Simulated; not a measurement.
# Sr2Br2H2, a composed functional: a self-consistent calculation at fixed positions

Program: an electronic-structure code (development build), plane waves with its own PAW datasets. The cell is a known structure type with other elements put in, then strained and with its atoms displaced. It was generated, and needn't be a real material.

## Input

Lengths are in Å, energies in eV and positions fractional. Keys for the starting density, mixing and convergence are left out.

```yaml
crystal:
  lattice:
    - [4.288783, 0.047706, -0.068139]
    - [0.047706, 4.110454, 0.029795]
    - [-0.115546, 0.050524, 6.997263]
  atoms:
    - { symbol: Sr, position: [0.257854, 0.244655, 0.202423] }
    - { symbol: Sr, position: [0.774441, 0.741799, 0.790155] }
    - { symbol: Br, position: [0.263657, 0.250426, 0.650017] }
    - { symbol: Br, position: [0.745013, 0.743619, 0.362026] }
    - { symbol: H, position: [0.744288, 0.263021, 0.999835] }
    - { symbol: H, position: [0.244384, 0.752422, 0.001794] }
kpoints:
  mp_grid: { grid: [4, 5, 3], shift: [0.5, 0.5, 0.5] }
magnetization:
  spin_polarized: false
scf:
  occupations: { method: fermi_dirac, width: 0.0178 }
  lower_state_search: "off"
hamiltonian:
  pseudopotentials: { kind: paw }
  xc: { exchange: { b88: 0.64, rpw86: 0.36 }, correlation: pbesol }
basis:
  ecutwfc: 420
```

## Result

- Free energy: -12806.8065 eV per cell, -2134.4678 eV per atom (its zero depends on the PAW datasets)
- Energy extrapolated to zero smearing: -12806.8065 eV per cell
- Valence electrons: 36
- k-points at the start of the run: 30
- Spin: not polarised

Electrons near each atom are the smooth valence density's integral over a sphere (radii in Å: Sr 1.40, Br 1.40, H 0.66). The spheres may overlap, only waves up to 11 Å⁻¹ are summed, and the values aren't ionic charges.

| Atom | Electrons |
|---|---|
| Sr 1 | 8.02 |
| Sr 2 | 8.04 |
| Br 3 | 6.18 |
| Br 4 | 6.18 |
| H 5 | 0.66 |
| H 6 | 0.66 |

Long-wave Fourier components of the smooth valence density, as the integral over the cell of the density times exp(-iG·r), in electrons:

| h k l | d, Å | Re | Im |
|---|---|---|---|
| 0 0 1 | 6.994 | -0.81 | 0.38 |
| 1 0 0 | 4.286 | 0.13 | -0.04 |
| 0 1 0 | 4.109 | -0.37 | 0.01 |
| 1 0 -1 | 3.709 | 5.17 | -1.47 |
| 1 0 1 | 3.603 | -4.26 | 0.42 |
| 0 1 1 | 3.567 | -4.67 | -0.82 |
| 0 1 -1 | 3.520 | 4.69 | -0.12 |
| 0 0 2 | 3.497 | -9.16 | -0.33 |
| 1 1 0 | 3.001 | -13.4 | 0.57 |
| 1 -1 0 | 2.933 | 12.9 | -1.68 |
| 1 1 -1 | 2.770 | 3.03 | 0.26 |
| 1 0 -2 | 2.754 | 8.78 | -0.34 |
| 1 1 1 | 2.746 | 1.67 | -0.06 |
| 1 -1 -1 | 2.737 | -2.95 | -0.42 |

This state isn't known to be the ground state.
